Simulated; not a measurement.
# Ir4C12, a composed functional: a self-consistent calculation at fixed positions

Program: an electronic-structure code (development build), plane waves with its own PAW datasets. The cell is a known structure type with other elements put in, at an estimated volume. It was generated, and needn't be a real material.

## Input

Lengths are in Å, energies in eV and positions fractional. Keys for the starting density, mixing and convergence are left out.

```yaml
crystal:
  lattice:
    - [-3.28268, 3.28268, 3.28268]
    - [3.28268, -3.28268, 3.28268]
    - [3.28268, 3.28268, -3.28268]
  atoms:
    - { symbol: Ir, position: [0.5, 0.5, 0.5] }
    - { symbol: Ir, position: [0.0, 0.0, 0.5] }
    - { symbol: Ir, position: [0.5, 0.0, 0.0] }
    - { symbol: Ir, position: [0.0, 0.5, 0.0] }
    - { symbol: C, position: [0.4931, 0.1454, 0.3477] }
    - { symbol: C, position: [0.7977, 0.1454, 0.6523] }
    - { symbol: C, position: [0.5069, 0.8546, 0.6523] }
    - { symbol: C, position: [0.2023, 0.8546, 0.3477] }
    - { symbol: C, position: [0.3477, 0.4931, 0.1454] }
    - { symbol: C, position: [0.6523, 0.7977, 0.1454] }
    - { symbol: C, position: [0.6523, 0.5069, 0.8546] }
    - { symbol: C, position: [0.3477, 0.2023, 0.8546] }
    - { symbol: C, position: [0.1454, 0.3477, 0.4931] }
    - { symbol: C, position: [0.1454, 0.6523, 0.7977] }
    - { symbol: C, position: [0.8546, 0.6523, 0.5069] }
    - { symbol: C, position: [0.8546, 0.3477, 0.2023] }
kpoints:
  mp_grid: { grid: [4, 4, 4], shift: [0.0, 0.0, 0.0] }
magnetization:
  spin_polarized: false
scf:
  occupations: { method: tetrahedron }
  lower_state_search: "off"
hamiltonian:
  pseudopotentials: { kind: paw }
  xc: { exchange: pbe, correlation: pbe }
basis:
  ecutwfc: 420
```

## Result

- Free energy: -50714.5083 eV per cell, -3169.6568 eV per atom (its zero depends on the PAW datasets)
- Valence electrons: 116
- k-points at the start of the run: 8
- Spin: not polarised

Electrons near each atom are the smooth valence density's integral over a sphere (radii in Å: Ir 1.40, C 1.06). The spheres may overlap, only waves up to 11 Å⁻¹ are summed, and the values aren't ionic charges.

| Atom | Electrons |
|---|---|
| Ir 1 | 17.76 |
| Ir 2 | 17.76 |
| Ir 3 | 17.76 |
| Ir 4 | 17.76 |
| C 5 | 4.03 |
| C 6 | 4.03 |
| C 7 | 4.03 |
| C 8 | 4.03 |
| C 9 | 4.03 |
| C 10 | 4.03 |
| C 11 | 4.03 |
| C 12 | 4.03 |
| C 13 | 4.03 |
| C 14 | 4.03 |
| C 15 | 4.03 |
| C 16 | 4.03 |

Long-wave Fourier components of the smooth valence density, as its integral over the cell times exp(-iG·r), in electrons:

| h k l | d, Å | Re | Im |
|---|---|---|---|
| 0 0 1 | 4.642 | -3.97 | 0.00 |
| 0 1 0 | 4.642 | -3.97 | 0.00 |
| 0 1 -1 | 4.642 | -3.97 | 0.00 |
| 1 0 0 | 4.642 | -3.97 | 0.00 |
| 1 0 -1 | 4.642 | -3.97 | 0.00 |
| 1 -1 0 | 4.642 | -3.97 | 0.00 |
| 1 1 -1 | 3.283 | -38.9 | 0.00 |
| 1 -1 1 | 3.283 | -38.9 | 0.00 |
| 1 -1 -1 | 3.283 | -38.9 | 0.00 |
| 0 1 -2 | 2.680 | -3.27 | 0.00 |
| 0 2 -1 | 2.680 | -3.27 | 0.00 |
| 1 0 1 | 2.680 | -3.27 | 0.00 |
| 1 1 0 | 2.680 | -3.27 | 0.00 |
| 2 0 -1 | 2.680 | -3.27 | 0.00 |

This state isn't known to be the ground state.
